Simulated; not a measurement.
# I, r2SCAN: a self-consistent calculation at fixed positions

Program: an electronic-structure code (development build), plane waves with its own PAW datasets. The system is an isolated atom, molecule or cluster in a periodic box.

## Input

Lengths are in Å, energies in eV and positions fractional. Keys for the starting density, mixing and convergence are left out.

```yaml
crystal:
  lattice:
    - [8.68091, 0.0, 0.0]
    - [0.0, 11.716188, 0.0]
    - [0.0, 0.0, 10.32874]
  atoms:
    - { symbol: I, position: [0.415695, 0.062521, 0.727187] }
kpoints:
  mp_grid: { grid: [1, 1, 1], shift: [0.0, 0.0, 0.0] }
magnetization:
  spin_polarized: false
scf:
  occupations: { method: cold, width: 0.0215 }
  lower_state_search: "off"
hamiltonian:
  pseudopotentials: { kind: paw }
  xc: r2scan
basis:
  ecutwfc: 500
```

## Result

- Free energy: -7526.3299 eV per cell, -7526.3299 eV per atom (its zero depends on the PAW datasets)
- Energy extrapolated to zero smearing: -7526.3281 eV per cell
- Valence electrons: 17
- k-points at the start of the run: 1
- Spin: not polarised

Electrons near each atom are the smooth valence density's integral over a sphere (radii in Å: I 1.40). The spheres may overlap, only waves up to 11 Å⁻¹ are summed, and the values aren't ionic charges.

| Atom | Electrons |
|---|---|
| I 1 | 14.88 |

Long-wave Fourier components of the smooth valence density, as its integral over the cell times exp(-iG·r), in electrons:

| h k l | d, Å | Re | Im |
|---|---|---|---|
| 0 1 0 | 11.716 | 15.1 | -6.24 |
| 0 0 1 | 10.329 | -2.30 | 16.0 |
| 1 0 0 | 8.681 | -13.6 | -7.97 |
| 0 1 1 | 7.748 | 3.82 | 15.0 |
| 0 1 -1 | 7.748 | -7.91 | -13.3 |
| 1 1 0 | 6.975 | -15.0 | -2.07 |
| 1 -1 0 | 6.975 | -9.15 | -12.1 |
| 1 0 1 | 6.646 | 9.35 | -11.7 |
| 1 0 -1 | 6.646 | -5.65 | 13.9 |
| 0 2 0 | 5.858 | 10.2 | -10.2 |
| 1 1 1 | 5.780 | 3.99 | -13.9 |
| 1 1 -1 | 5.780 | 0.09 | 14.4 |
| 1 -1 1 | 5.780 | 12.6 | -6.98 |
| 1 -1 -1 | 5.780 | -10.1 | 10.3 |

This state isn't known to be the ground state.
